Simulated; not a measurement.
# PtCoF6, r2SCAN: a self-consistent calculation at fixed positions

Program: an electronic-structure code (development build), plane waves with its own PAW datasets. The cell is strained, with displaced atoms. It was generated, and needn't be a real material.

## Input

Lengths are in Å, energies in eV and positions fractional. Keys for the starting density, mixing and convergence are left out.

```yaml
crystal:
  lattice:
    - [4.941147, -0.05585, -0.02621]
    - [-2.518942, 4.40694, -0.141054]
    - [0.008115, -3.083225, 4.718395]
  atoms:
    - { symbol: Pt, position: [0.984605, 0.982287, 0.970894] }
    - { symbol: Co, position: [0.534116, 0.049293, 0.52368], spin: -1.0 }
    - { symbol: F, position: [0.239462, 0.902369, 0.779082] }
    - { symbol: F, position: [0.893565, 0.154511, 0.761849] }
    - { symbol: F, position: [0.634159, 0.523193, 0.748417] }
    - { symbol: F, position: [0.760157, 0.117923, 0.265228] }
    - { symbol: F, position: [0.130776, 0.891285, 0.262409] }
    - { symbol: F, position: [0.360694, 0.462747, 0.26148] }
kpoints:
  mp_grid: { grid: [5, 5, 4], shift: [0.5, 0.0, 0.0] }
magnetization:
  spin_polarized: true
scf:
  occupations: { method: fermi_dirac }
  lower_state_search: "off"
hamiltonian:
  pseudopotentials: { kind: paw }
  xc: r2scan
basis:
  ecutwfc: 500
```

## Result

- Free energy: -22521.7218 eV per cell, -2815.2152 eV per atom (its zero depends on the PAW datasets)
- Valence electrons: 77
- Spin: collinear
- Total spin moment of the cell: about -3.0 μB

Electrons near each atom are the smooth valence density's integral over a sphere (radii in Å: Pt 1.40, Co 1.39, F 0.96). The spheres may overlap, only waves up to 11 Å⁻¹ are summed, and the values aren't ionic charges. The spin moments are the program's own, from other spheres that don't overlap.

| Atom | Electrons | Spin moment, μB |
|---|---|---|
| Pt 1 | 18.32 | -0.01 |
| Co 2 | 16.80 | -2.51 |
| F 3 | 6.91 | -0.02 |
| F 4 | 6.77 | -0.04 |
| F 5 | 6.97 | -0.05 |
| F 6 | 6.77 | -0.04 |
| F 7 | 6.70 | -0.04 |
| F 8 | 6.79 | -0.02 |

Long-wave Fourier components of the smooth valence density, as the integral over the cell of the density times exp(-iG·r), in electrons:

| h k l | d, Å | Re | Im |
|---|---|---|---|
| 0 0 1 | 4.607 | -0.61 | 4.41 |
| 0 1 -1 | 4.254 | 1.32 | 2.78 |
| 1 -1 0 | 4.114 | 1.83 | -2.22 |
| 1 0 0 | 4.020 | 1.17 | 3.36 |
| 1 -1 1 | 3.719 | 30.1 | 0.34 |
| 1 0 -1 | 3.700 | 31.3 | -3.17 |
| 0 1 0 | 3.581 | 30.1 | -4.99 |
| 0 1 -2 | 2.809 | 17.2 | -3.31 |
| 1 -1 -1 | 2.672 | 15.6 | 0.64 |
| 1 0 1 | 2.627 | 15.6 | -1.77 |
| 1 -2 1 | 2.535 | 11.5 | 2.91 |
| 1 1 -1 | 2.485 | 2.96 | -5.13 |
| 2 -1 0 | 2.470 | 4.57 | -1.08 |
| 1 0 -2 | 2.367 | -5.59 | -3.65 |

This state isn't known to be the ground state.
